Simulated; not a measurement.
# B4F8, r2SCAN: a self-consistent calculation at fixed positions

Program: an electronic-structure code (development build), plane waves with its own PAW datasets. The cell is a known structure type with other elements put in, at an estimated volume, with no exact symmetry. It was generated, and needn't be a real material.

## Input

Lengths are in Å, energies in eV and positions fractional. Keys for the starting density, mixing and convergence are left out.

```yaml
crystal:
  lattice:
    - [5.5227259, 0.03657036, 0.07760522]
    - [0.04352937, 6.3811303, -0.08887743]
    - [-0.98488207, -0.07109105, 4.79259566]
  atoms:
    - { symbol: B, position: [0.610301, 0.067761, 0.478955] }
    - { symbol: B, position: [0.875627, 0.564755, 0.021947] }
    - { symbol: B, position: [0.375507, 0.91983, 0.501078] }
    - { symbol: B, position: [0.110625, 0.430599, 0.994069] }
    - { symbol: F, position: [0.735255, 0.181868, 0.688473] }
    - { symbol: F, position: [0.789804, 0.72564, 0.817481] }
    - { symbol: F, position: [0.277436, 0.796461, 0.328057] }
    - { symbol: F, position: [0.215569, 0.295743, 0.178875] }
    - { symbol: F, position: [0.736399, 0.019687, 0.312229] }
    - { symbol: F, position: [0.733088, 0.531292, 0.194423] }
    - { symbol: F, position: [0.270541, 0.967996, 0.716754] }
    - { symbol: F, position: [0.22205, 0.470149, 0.75491] }
kpoints:
  mp_grid: { grid: [4, 3, 4], shift: [0.5, 0.5, 0.5] }
magnetization:
  spin_polarized: false
scf:
  occupations: { method: methfessel_paxton, width: 0.0851 }
  lower_state_search: "off"
hamiltonian:
  pseudopotentials: { kind: paw }
  xc: r2scan
basis:
  ecutwfc: 500
```

## Result

- Free energy: -7109.2531 eV per cell, -592.4378 eV per atom (its zero depends on the PAW datasets)
- Energy extrapolated to zero smearing: -7109.2531 eV per cell
- Valence electrons: 68
- k-points at the start of the run: 24
- Spin: not polarised

Electrons near each atom are the smooth valence density's integral over a sphere (radii in Å: B 1.15, F 0.96). The spheres may overlap, only waves up to 11 Å⁻¹ are summed, and the values aren't ionic charges.

| Atom | Electrons |
|---|---|
| B 1 | 6.13 |
| B 2 | 4.88 |
| B 3 | 6.17 |
| B 4 | 4.72 |
| F 5 | 6.88 |
| F 6 | 6.77 |
| F 7 | 6.97 |
| F 8 | 6.86 |
| F 9 | 6.98 |
| F 10 | 6.88 |
| F 11 | 6.87 |
| F 12 | 6.77 |

Long-wave Fourier components of the smooth valence density, as its integral over the cell times exp(-iG·r), in electrons:

| h k l | d, Å | Re | Im |
|---|---|---|---|
| 0 1 0 | 6.379 | 1.85 | 1.19 |
| 1 0 0 | 5.425 | 0.32 | 0.11 |
| 0 0 1 | 4.805 | -1.46 | 0.85 |
| 1 1 0 | 4.149 | -8.30 | 0.70 |
| 1 -1 0 | 4.117 | -7.20 | 2.26 |
| 1 0 -1 | 3.986 | 5.13 | -0.58 |
| 0 1 -1 | 3.890 | -14.5 | -1.75 |
| 0 1 1 | 3.788 | -14.5 | 0.92 |
| 1 1 -1 | 3.425 | -6.12 | -1.22 |
| 1 -1 -1 | 3.338 | 10.2 | -1.12 |
| 1 0 1 | 3.303 | 7.85 | 3.26 |
| 0 2 0 | 3.189 | 6.28 | 1.12 |
| 1 -1 1 | 2.950 | 12.9 | -4.29 |
| 1 1 1 | 2.916 | -14.8 | -3.12 |

This state isn't known to be the ground state.
